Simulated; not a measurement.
# Zr8O15, r2SCAN: a self-consistent calculation at fixed positions

Program: an electronic-structure code (development build), plane waves with its own PAW datasets. The cell is a crystal's, with a point defect. It was generated, and needn't be a real material.

## Input

Lengths are in Å, energies in eV and positions fractional. Keys for the starting density, mixing and convergence are left out.

```yaml
crystal:
  lattice:
    - [0.0, 5.15383957, 5.15383957]
    - [5.15383957, 0.0, 5.15383957]
    - [5.15383957, 5.15383957, 0.0]
  atoms:
    - { symbol: Zr, position: [0.002786454, 0.002786454, 0.002786454], spin: 0.25 }
    - { symbol: Zr, position: [0.002786454, 0.002786454, 0.491640638], spin: 0.25 }
    - { symbol: Zr, position: [0.002786454, 0.491640638, 0.002786454], spin: 0.25 }
    - { symbol: Zr, position: [0.0, 0.5, 0.5] }
    - { symbol: Zr, position: [0.491640638, 0.002786454, 0.002786454], spin: 0.25 }
    - { symbol: Zr, position: [0.5, 0.0, 0.5] }
    - { symbol: Zr, position: [0.5, 0.5, 0.0] }
    - { symbol: Zr, position: [0.5, 0.5, 0.5] }
    - { symbol: O, position: [0.125, 0.125, 0.125] }
    - { symbol: O, position: [0.125, 0.125, 0.625] }
    - { symbol: O, position: [0.125, 0.625, 0.125] }
    - { symbol: O, position: [0.125, 0.625, 0.625] }
    - { symbol: O, position: [0.625, 0.125, 0.125] }
    - { symbol: O, position: [0.625, 0.125, 0.625] }
    - { symbol: O, position: [0.625, 0.625, 0.125] }
    - { symbol: O, position: [0.625, 0.625, 0.625] }
    - { symbol: O, position: [0.375, 0.375, 0.375] }
    - { symbol: O, position: [0.375, 0.375, 0.875] }
    - { symbol: O, position: [0.375, 0.875, 0.375] }
    - { symbol: O, position: [0.375, 0.875, 0.875] }
    - { symbol: O, position: [0.875, 0.375, 0.375] }
    - { symbol: O, position: [0.875, 0.375, 0.875] }
    - { symbol: O, position: [0.875, 0.875, 0.375] }
kpoints:
  mp_grid: { grid: [3, 3, 3], shift: [0.0, 0.0, 0.0] }
magnetization:
  spin_polarized: true
scf:
  occupations: { method: fermi_dirac }
hamiltonian:
  pseudopotentials: { kind: paw }
  xc: r2scan
basis:
  ecutwfc: 500
total_charge: 1
```

## Result

- Free energy: -42145.6400 eV per cell, -1832.4191 eV per atom (its zero depends on the PAW datasets)
- Energy extrapolated to zero smearing: -42145.6388 eV per cell
- Valence electrons: 185
- k-points at the start of the run: 4
- Spin: collinear
- Total spin moment of the cell: about 1.0 μB

Electrons near each atom are the smooth valence density's integral over a sphere (radii in Å: Zr 1.40, O 0.95). The spheres may overlap, only waves up to 11 Å⁻¹ are summed, and the values aren't ionic charges. The spin moments are the program's own, from other spheres that don't overlap.

| Atom | Electrons | Spin moment, μB |
|---|---|---|
| Zr 1 | 9.93 | 0.04 |
| Zr 2 | 9.93 | 0.04 |
| Zr 3 | 9.93 | 0.04 |
| Zr 4 | 9.95 | 0.00 |
| Zr 5 | 9.93 | 0.04 |
| Zr 6 | 9.95 | 0.00 |
| Zr 7 | 9.95 | 0.00 |
| Zr 8 | 9.95 | 0.00 |
| O 9 | 5.82 | 0.04 |
| O 10 | 5.78 | 0.02 |
| O 11 | 5.78 | 0.02 |
| O 12 | 5.78 | 0.02 |
| O 13 | 5.78 | 0.02 |
| O 14 | 5.78 | 0.02 |
| O 15 | 5.78 | 0.02 |
| O 16 | 5.79 | 0.00 |
| O 17 | 5.79 | 0.01 |
| O 18 | 5.80 | 0.00 |
| O 19 | 5.80 | 0.00 |
| O 20 | 5.80 | 0.00 |
| O 21 | 5.80 | 0.00 |
| O 22 | 5.80 | 0.00 |
| O 23 | 5.80 | 0.00 |

Long-wave Fourier components of the smooth valence density, as its integral over the cell times exp(-iG·r), in electrons:

| h k l | d, Å | Re | Im |
|---|---|---|---|
| 0 0 1 | 5.951 | -4.03 | -4.97 |
| 0 1 0 | 5.951 | -4.03 | -4.97 |
| 1 0 0 | 5.951 | -4.03 | -4.97 |
| 1 1 1 | 5.951 | 4.03 | -4.97 |
| 0 1 1 | 5.154 | 0.00 | -6.78 |
| 1 0 1 | 5.154 | 0.00 | -6.78 |
| 1 1 0 | 5.154 | 0.00 | -6.78 |
| 0 1 -1 | 3.644 | -5.01 | 0.00 |
| 1 0 -1 | 3.644 | -5.01 | 0.00 |
| 1 1 2 | 3.644 | 5.01 | 0.00 |
| 1 2 1 | 3.644 | 5.01 | 0.00 |
| 1 -1 0 | 3.644 | -5.01 | 0.00 |
| 2 1 1 | 3.644 | 5.01 | 0.00 |
| 0 1 2 | 3.108 | 3.28 | -3.48 |

This state isn't known to be the ground state.
